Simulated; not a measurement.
# Pb2Bi2Cl2Ga4, PBE: a self-consistent calculation at fixed positions

Program: an electronic-structure code (development build), plane waves with its own PAW datasets. The cell is a known structure type with other elements put in, then strained and with its atoms displaced. It was generated, and needn't be a real material.

## Input

Lengths are in Å, energies in eV and positions fractional. Keys for the starting density, mixing and convergence are left out.

```yaml
crystal:
  lattice:
    - [-5.949699, 0.005691, 0.011154]
    - [0.005639, -5.885506, -0.012571]
    - [2.962535, 0.011163, 6.497191]
  atoms:
    - { symbol: Pb, position: [0.356991, 0.756304, 0.754675] }
    - { symbol: Pb, position: [0.635293, 0.229728, 0.257237] }
    - { symbol: Bi, position: [0.104497, 0.775594, 0.188374] }
    - { symbol: Bi, position: [0.92679, 0.243301, 0.828846] }
    - { symbol: Cl, position: [0.751268, 0.761228, 0.485384] }
    - { symbol: Cl, position: [0.249969, 0.272927, 0.523457] }
    - { symbol: Ga, position: [0.768971, 0.982139, 0.011571] }
    - { symbol: Ga, position: [0.239538, 0.476561, 0.999196] }
    - { symbol: Ga, position: [0.285032, 0.996948, 0.031042] }
    - { symbol: Ga, position: [0.754463, 0.475302, 0.000578] }
kpoints:
  mp_grid: { grid: [4, 3, 3], shift: [0.5, 0.5, 0.0] }
magnetization:
  spin_polarized: false
scf:
  occupations: { method: fermi_dirac }
  lower_state_search: "off"
hamiltonian:
  pseudopotentials: { kind: paw }
  xc: pbe
basis:
  ecutwfc: 420
```

## Result

- Free energy: -65888.6252 eV per cell, -6588.8625 eV per atom (its zero depends on the PAW datasets)
- Energy extrapolated to zero smearing: -65888.5576 eV per cell
- Valence electrons: 124
- k-points at the start of the run: 18
- Spin: not polarised

Electrons near each atom are the smooth valence density's integral over a sphere (radii in Å: Pb 1.40, Bi 1.40, Cl 1.28, Ga 1.40). The spheres may overlap, only waves up to 11 Å⁻¹ are summed, and the values aren't ionic charges.

| Atom | Electrons |
|---|---|
| Pb 1 | 12.08 |
| Pb 2 | 12.20 |
| Bi 3 | 13.39 |
| Bi 4 | 13.44 |
| Cl 5 | 6.14 |
| Cl 6 | 6.14 |
| Ga 7 | 12.68 |
| Ga 8 | 12.61 |
| Ga 9 | 12.77 |
| Ga 10 | 12.40 |

Long-wave Fourier components of the smooth valence density, as its integral over the cell times exp(-iG·r), in electrons:

| h k l | d, Å | Re | Im |
|---|---|---|---|
| 0 0 1 | 6.503 | 45.4 | -3.38 |
| 0 1 0 | 5.886 | 4.18 | -2.00 |
| 1 0 0 | 5.418 | 5.87 | -2.12 |
| 1 0 -1 | 5.403 | 2.93 | -1.98 |
| 0 1 -1 | 4.373 | 0.55 | 2.82 |
| 0 1 1 | 4.354 | 1.80 | -7.29 |
| 1 -1 0 | 3.993 | -16.0 | 1.80 |
| 1 1 -1 | 3.980 | -14.4 | -1.41 |
| 1 -1 -1 | 3.980 | 14.4 | -0.87 |
| 1 1 0 | 3.979 | 13.2 | 0.10 |
| 1 0 1 | 3.510 | 11.1 | 0.79 |
| 1 0 -2 | 3.497 | 13.0 | 1.29 |
| 0 0 2 | 3.251 | 17.9 | -3.00 |
| 1 -1 1 | 3.021 | -33.7 | 2.00 |

This state isn't known to be the ground state.
